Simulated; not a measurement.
# La2Se4V2O2, r2SCAN: a self-consistent calculation at fixed positions

Program: an electronic-structure code (development build), plane waves with its own PAW datasets. The cell matches entry 7042686 of the Crystallography Open Database, at 0.974 times its volume per atom.

## Input

Lengths are in Å, energies in eV and positions fractional. Keys for the starting density, mixing and convergence are left out.

```yaml
crystal:
  lattice:
    - [5.80394088, 1.92559474, 0.0]
    - [5.80394088, -1.92559474, 0.0]
    - [0.02797928, 0.0, -8.36132416]
  atoms:
    - { symbol: La, position: [0.23032, 0.23032, 0.80207] }
    - { symbol: La, position: [0.76968, 0.76968, 0.19793] }
    - { symbol: Se, position: [0.95307, 0.95307, 0.80056] }
    - { symbol: Se, position: [0.04693, 0.04693, 0.19944] }
    - { symbol: Se, position: [0.64068, 0.64068, 0.53517] }
    - { symbol: Se, position: [0.35932, 0.35932, 0.46483] }
    - { symbol: V, position: [0.5, 0.5, 0.0] }
    - { symbol: V, position: [0.0, 0.0, 0.5] }
    - { symbol: O, position: [0.6629, 0.6629, 0.9418] }
    - { symbol: O, position: [0.3371, 0.3371, 0.0582] }
kpoints:
  mp_grid: { grid: [5, 5, 2], shift: [0.0, 0.0, 0.5] }
magnetization:
  spin_polarized: false
scf:
  occupations: { method: fermi_dirac }
  lower_state_search: "off"
hamiltonian:
  pseudopotentials: { kind: paw }
  xc: r2scan
basis:
  ecutwfc: 500
```

## Result

- Free energy: -41428.2736 eV per cell, -4142.8274 eV per atom (its zero depends on the PAW datasets)
- Energy extrapolated to zero smearing: -41428.0789 eV per cell
- Valence electrons: 124
- k-points at the start of the run: 15
- Spin: not polarised

Electrons near each atom are the smooth valence density's integral over a sphere (radii in Å: La 1.40, Se 1.40, V 1.40, O 0.95). The spheres may overlap, only waves up to 11 Å⁻¹ are summed, and the values aren't ionic charges.

| Atom | Electrons |
|---|---|
| La 1 | 8.24 |
| La 2 | 8.24 |
| Se 3 | 15.23 |
| Se 4 | 15.23 |
| Se 5 | 15.22 |
| Se 6 | 15.22 |
| V 7 | 12.44 |
| V 8 | 12.14 |
| O 9 | 5.76 |
| O 10 | 5.76 |

Long-wave Fourier components of the smooth valence density, as its integral over the cell times exp(-iG·r), in electrons:

| h k l | d, Å | Re | Im |
|---|---|---|---|
| 0 0 1 | 8.361 | -3.26 | 0.00 |
| 1 1 0 | 5.804 | 20.0 | 0.00 |
| 1 1 1 | 4.775 | 1.43 | 0.00 |
| 1 1 -1 | 4.760 | 5.06 | 0.00 |
| 0 0 2 | 4.181 | 20.6 | 0.00 |
| 1 0 0 | 3.655 | 4.00 | 0.00 |
| 0 1 0 | 3.655 | 4.00 | 0.00 |
| 1 1 2 | 3.398 | -8.47 | 0.00 |
| 1 1 -2 | 3.387 | 12.6 | 0.00 |
| 1 0 1 | 3.350 | -5.09 | 0.00 |
| 0 1 1 | 3.350 | -5.09 | 0.00 |
| 1 0 -1 | 3.348 | 3.83 | 0.00 |
| 0 1 -1 | 3.348 | 3.83 | 0.00 |
| 2 2 0 | 2.902 | 6.15 | 0.00 |

This state isn't known to be the ground state.
